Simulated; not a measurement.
# Ru2Si2La, a composed functional: a self-consistent calculation at fixed positions

Program: an electronic-structure code (development build), plane waves with its own PAW datasets. The cell is a known structure type with other elements put in, then strained and with its atoms displaced. It was generated, and needn't be a real material.

## Input

Lengths are in Å, energies in eV and positions fractional. Keys for the starting density, mixing and convergence are left out.

```yaml
crystal:
  lattice:
    - [-0.041972, 4.323225, -0.05654]
    - [4.27103, -0.041972, -0.001254]
    - [2.11598, 2.206033, -4.96231]
  atoms:
    - { symbol: Ru, position: [0.742177, 0.237543, 0.503016] }
    - { symbol: Ru, position: [0.248259, 0.748402, 0.499255] }
    - { symbol: Si, position: [0.380402, 0.388009, 0.24523] }
    - { symbol: Si, position: [0.629065, 0.631321, 0.735228] }
    - { symbol: La, position: [0.995657, 0.004676, 0.998203] }
kpoints:
  mp_grid: { grid: [5, 5, 4], shift: [0.0, 0.5, 0.0] }
magnetization:
  spin_polarized: false
scf:
  occupations: { method: fermi_dirac, width: 0.0235 }
  lower_state_search: "off"
hamiltonian:
  pseudopotentials: { kind: paw }
  xc:
    exchange: { pbe: { weight: 1.0, kappa: 0.706, mu: 0.1715 } }
    correlation: { pbe: { weight: 1.0, beta: 0.0848 } }
basis:
  ecutwfc: 420
```

## Result

- Free energy: -19122.4409 eV per cell, -3824.4882 eV per atom (its zero depends on the PAW datasets)
- Energy extrapolated to zero smearing: -19122.4376 eV per cell
- Valence electrons: 51
- k-points at the start of the run: 51
- Spin: not polarised

Electrons near each atom are the smooth valence density's integral over a sphere (radii in Å: Ru 1.40, Si 1.40, La 1.40). The spheres may overlap, only waves up to 11 Å⁻¹ are summed, and the values aren't ionic charges.

| Atom | Electrons |
|---|---|
| Ru 1 | 15.25 |
| Ru 2 | 15.25 |
| Si 3 | 3.65 |
| Si 4 | 3.77 |
| La 5 | 8.21 |

Long-wave Fourier components of the smooth valence density, as its integral over the cell times exp(-iG·r), in electrons:

| h k l | d, Å | Re | Im |
|---|---|---|---|
| 0 0 1 | 4.932 | -19.3 | 0.27 |
| 1 0 1 | 3.997 | 3.48 | 0.15 |
| 1 0 0 | 3.921 | 2.69 | 0.23 |
| 0 1 1 | 3.920 | 2.78 | -0.13 |
| 0 1 0 | 3.918 | 3.91 | 0.03 |
| 1 -1 0 | 3.068 | -13.3 | 0.60 |
| 1 1 1 | 3.008 | -13.2 | -1.35 |
| 1 0 2 | 2.651 | 4.27 | 0.25 |
| 1 -1 1 | 2.626 | 19.8 | -0.16 |
| 0 1 2 | 2.607 | 4.19 | 0.04 |
| 0 1 -1 | 2.604 | 3.16 | -0.28 |
| 1 1 2 | 2.590 | 19.3 | 1.07 |
| 1 0 -1 | 2.584 | 4.38 | -0.01 |
| 1 -1 -1 | 2.584 | 19.4 | 0.01 |

This state isn't known to be the ground state.
